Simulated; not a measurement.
# SrZn2As2, PBE: a self-consistent calculation at fixed positions

Program: an electronic-structure code (development build), plane waves with its own PAW datasets. The cell is a known structure type with other elements put in, at an estimated volume. It was generated, and needn't be a real material.

## Input

Lengths are in Å, energies in eV and positions fractional. Keys for the starting density, mixing and convergence are left out.

```yaml
crystal:
  lattice:
    - [0.0, 3.985497, 0.0]
    - [3.985497, 0.0, 0.0]
    - [1.992749, 1.992749, -6.278608]
  atoms:
    - { symbol: Sr, position: [0.0, 0.0, 0.0] }
    - { symbol: Zn, position: [0.25, 0.75, 0.5] }
    - { symbol: Zn, position: [0.75, 0.25, 0.5] }
    - { symbol: As, position: [0.36, 0.36, 0.28] }
    - { symbol: As, position: [0.64, 0.64, 0.72] }
kpoints:
  mp_grid: { grid: [5, 5, 3], shift: [0.5, 0.5, 0.0] }
magnetization:
  spin_polarized: false
scf:
  occupations: { method: methfessel_paxton, width: 0.0176 }
  lower_state_search: "off"
hamiltonian:
  pseudopotentials: { kind: paw }
  xc: pbe
basis:
  ecutwfc: 420
```

## Result

- Free energy: -19896.9913 eV per cell, -3979.3983 eV per atom (its zero depends on the PAW datasets)
- Energy extrapolated to zero smearing: -19896.9913 eV per cell
- Valence electrons: 64
- k-points at the start of the run: 24
- Spin: not polarised

Electrons near each atom are the smooth valence density's integral over a sphere (radii in Å: Sr 1.40, Zn 1.40, As 1.40). The spheres may overlap, only waves up to 11 Å⁻¹ are summed, and the values aren't ionic charges.

| Atom | Electrons |
|---|---|
| Sr 1 | 8.05 |
| Zn 2 | 11.60 |
| Zn 3 | 11.60 |
| As 4 | 14.38 |
| As 5 | 14.38 |

Long-wave Fourier components of the smooth valence density, as the integral over the cell of the density times exp(-iG·r), in electrons:

| h k l | d, Å | Re | Im |
|---|---|---|---|
| 0 0 1 | 6.279 | -18.9 | 0.00 |
| 0 1 0 | 3.799 | -8.98 | 0.00 |
| 0 1 1 | 3.799 | -8.98 | 0.00 |
| 1 0 0 | 3.799 | -8.98 | 0.00 |
| 1 0 1 | 3.799 | -8.98 | 0.00 |
| 0 0 2 | 3.139 | 2.70 | 0.00 |
| 0 1 2 | 2.886 | 21.6 | 0.00 |
| 0 1 -1 | 2.886 | 21.6 | 0.00 |
| 1 0 2 | 2.886 | 21.6 | 0.00 |
| 1 0 -1 | 2.886 | 21.6 | 0.00 |
| 1 1 1 | 2.818 | 7.37 | 0.00 |
| 1 -1 0 | 2.818 | 7.37 | 0.00 |
| 1 -1 1 | 2.571 | 15.8 | 0.00 |
| 1 -1 -1 | 2.571 | 15.8 | 0.00 |

This state isn't known to be the ground state.
